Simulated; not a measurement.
# Pd4Yb2Si4, PBE: a self-consistent calculation at fixed positions

Program: an electronic-structure code (development build), plane waves with its own PAW datasets. The cell is disordered. It was generated, and needn't be a real material.

## Input

Lengths are in Å, energies in eV and positions fractional. Keys for the starting density, mixing and convergence are left out.

```yaml
crystal:
  lattice:
    - [5.034187, -0.471274, 0.035384]
    - [-0.558312, 6.02263, 1.069738]
    - [-0.175011, -0.683486, 5.385522]
  atoms:
    - { symbol: Pd, position: [0.969369, 0.419898, 0.853229] }
    - { symbol: Pd, position: [0.298118, 0.401864, 0.261573] }
    - { symbol: Pd, position: [0.790888, 0.590734, 0.308476] }
    - { symbol: Pd, position: [0.229173, 0.90076, 0.370183] }
    - { symbol: Yb, position: [0.490741, 0.670111, 0.747719] }
    - { symbol: Yb, position: [0.738141, 0.02601, 0.130396] }
    - { symbol: Si, position: [0.022674, 0.815051, 0.76713] }
    - { symbol: Si, position: [0.536188, 0.194274, 0.553014] }
    - { symbol: Si, position: [0.276408, 0.119587, 0.906941] }
    - { symbol: Si, position: [0.956815, 0.129725, 0.571867] }
kpoints:
  mp_grid: { grid: [4, 3, 4], shift: [0.5, 0.0, 0.0] }
magnetization:
  spin_polarized: false
scf:
  occupations: { method: fermi_dirac }
  lower_state_search: "off"
hamiltonian:
  pseudopotentials: { kind: paw }
  xc: pbe
basis:
  ecutwfc: 420
```

## Result

- Free energy: -58027.3862 eV per cell, -5802.7386 eV per atom (its zero depends on the PAW datasets)
- Energy extrapolated to zero smearing: -58027.2493 eV per cell
- Valence electrons: 136
- k-points at the start of the run: 24
- Spin: not polarised

Electrons near each atom are the smooth valence density's integral over a sphere (radii in Å: Pd 1.40, Yb 1.40, Si 1.40). The spheres may overlap, only waves up to 11 Å⁻¹ are summed, and the values aren't ionic charges.

| Atom | Electrons |
|---|---|
| Pd 1 | 17.50 |
| Pd 2 | 17.36 |
| Pd 3 | 17.27 |
| Pd 4 | 17.58 |
| Yb 5 | 22.20 |
| Yb 6 | 22.30 |
| Si 7 | 4.00 |
| Si 8 | 3.80 |
| Si 9 | 3.78 |
| Si 10 | 4.00 |

Long-wave Fourier components of the smooth valence density, as its integral over the cell times exp(-iG·r), in electrons:

| h k l | d, Å | Re | Im |
|---|---|---|---|
| 0 1 0 | 6.034 | -10.5 | 12.2 |
| 0 0 1 | 5.424 | 3.47 | -17.2 |
| 1 0 0 | 4.973 | -3.56 | 5.64 |
| 1 -1 0 | 4.230 | 0.72 | 19.4 |
| 0 1 1 | 4.139 | -6.33 | -28.2 |
| 0 1 -1 | 3.936 | 10.6 | 3.93 |
| 1 0 -1 | 3.673 | 2.26 | 22.6 |
| 1 0 1 | 3.658 | 8.14 | 11.6 |
| 1 1 0 | 3.537 | -2.87 | -10.4 |
| 1 -1 -1 | 3.400 | 8.92 | 31.7 |
| 1 -1 1 | 3.274 | -23.3 | 16.1 |
| 0 2 0 | 3.017 | 24.0 | 0.01 |
| 1 1 1 | 3.000 | 20.6 | 20.5 |
| 1 1 -1 | 2.927 | -36.0 | 6.91 |

This state isn't known to be the ground state.
